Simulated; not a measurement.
# Cm2As2, PBE +U: a self-consistent calculation at fixed positions

Program: an electronic-structure code (development build), plane waves with its own PAW datasets. The cell is strained, with displaced atoms. It was generated, and needn't be a real material.

## Input

Lengths are in Å, energies in eV and positions fractional. Keys for the starting density, mixing and convergence are left out.

```yaml
crystal:
  lattice:
    - [-2.946316, -0.035428, 2.825507]
    - [3.147587, 0.093573, 3.026779]
    - [0.129, 6.121249, 0.058145]
  atoms:
    - { symbol: Cm, position: [0.97355, 0.044042, 0.471401] }
    - { symbol: Cm, position: [0.51174, 0.560702, 0.998727] }
    - { symbol: As, position: [0.022086, 0.935692, 0.026264] }
    - { symbol: As, position: [0.505485, 0.514035, 0.461387] }
kpoints:
  mp_grid: { grid: [5, 4, 3], shift: [0.0, 0.5, 0.5] }
magnetization:
  spin_polarized: true
scf:
  occupations: { method: fermi_dirac }
hamiltonian:
  pseudopotentials: { kind: paw }
  xc: pbe
  hubbard:
    projectors: all-electron-ortho-atomic
    sites: [{ species: Cm, l: f, u_eff: 3.93 }]
basis:
  ecutwfc: 420
```

## Result

- Free energy: -42104.4600 eV per cell, -10526.1150 eV per atom (its zero depends on the PAW datasets)
- Energy extrapolated to zero smearing: -42104.4575 eV per cell
- Valence electrons: 66
- k-points at the start of the run: 30
- Spin: collinear
- Total spin moment of the cell: about 14.0 μB

Electrons near each atom are the smooth valence density's integral over a sphere (radii in Å: Cm 1.40, As 1.40). The spheres may overlap, only waves up to 11 Å⁻¹ are summed, and the values aren't ionic charges. The spin moments are the program's own, from other spheres that don't overlap.

| Atom | Electrons | Spin moment, μB |
|---|---|---|
| Cm 1 | 15.29 | 6.76 |
| Cm 2 | 15.41 | 6.62 |
| As 3 | 14.37 | -0.10 |
| As 4 | 14.24 | -0.11 |

Long-wave Fourier components of the smooth valence density, as its integral over the cell times exp(-iG·r), in electrons:

| h k l | d, Å | Re | Im |
|---|---|---|---|
| 0 0 1 | 6.116 | 0.47 | -8.07 |
| 0 1 0 | 4.360 | -0.54 | 7.24 |
| 1 0 0 | 4.079 | -0.25 | 1.70 |
| 0 1 1 | 3.624 | 0.55 | 9.69 |
| 0 1 -1 | 3.481 | -0.04 | 11.4 |
| 1 0 -1 | 3.418 | 0.09 | -1.70 |
| 1 0 1 | 3.369 | 0.46 | -3.92 |
| 0 0 2 | 3.058 | 37.6 | 5.02 |
| 1 -1 0 | 3.040 | 36.8 | 2.27 |
| 1 1 0 | 2.921 | 36.9 | -3.64 |
| 1 -1 -1 | 2.768 | -0.58 | -1.40 |
| 1 -1 1 | 2.678 | -0.67 | -11.1 |
| 1 1 1 | 2.654 | -0.77 | -4.32 |
| 1 1 -1 | 2.618 | -0.74 | 5.81 |

This state isn't known to be the ground state. An open f shell has many self-consistent states, and a run often ends in a higher one.
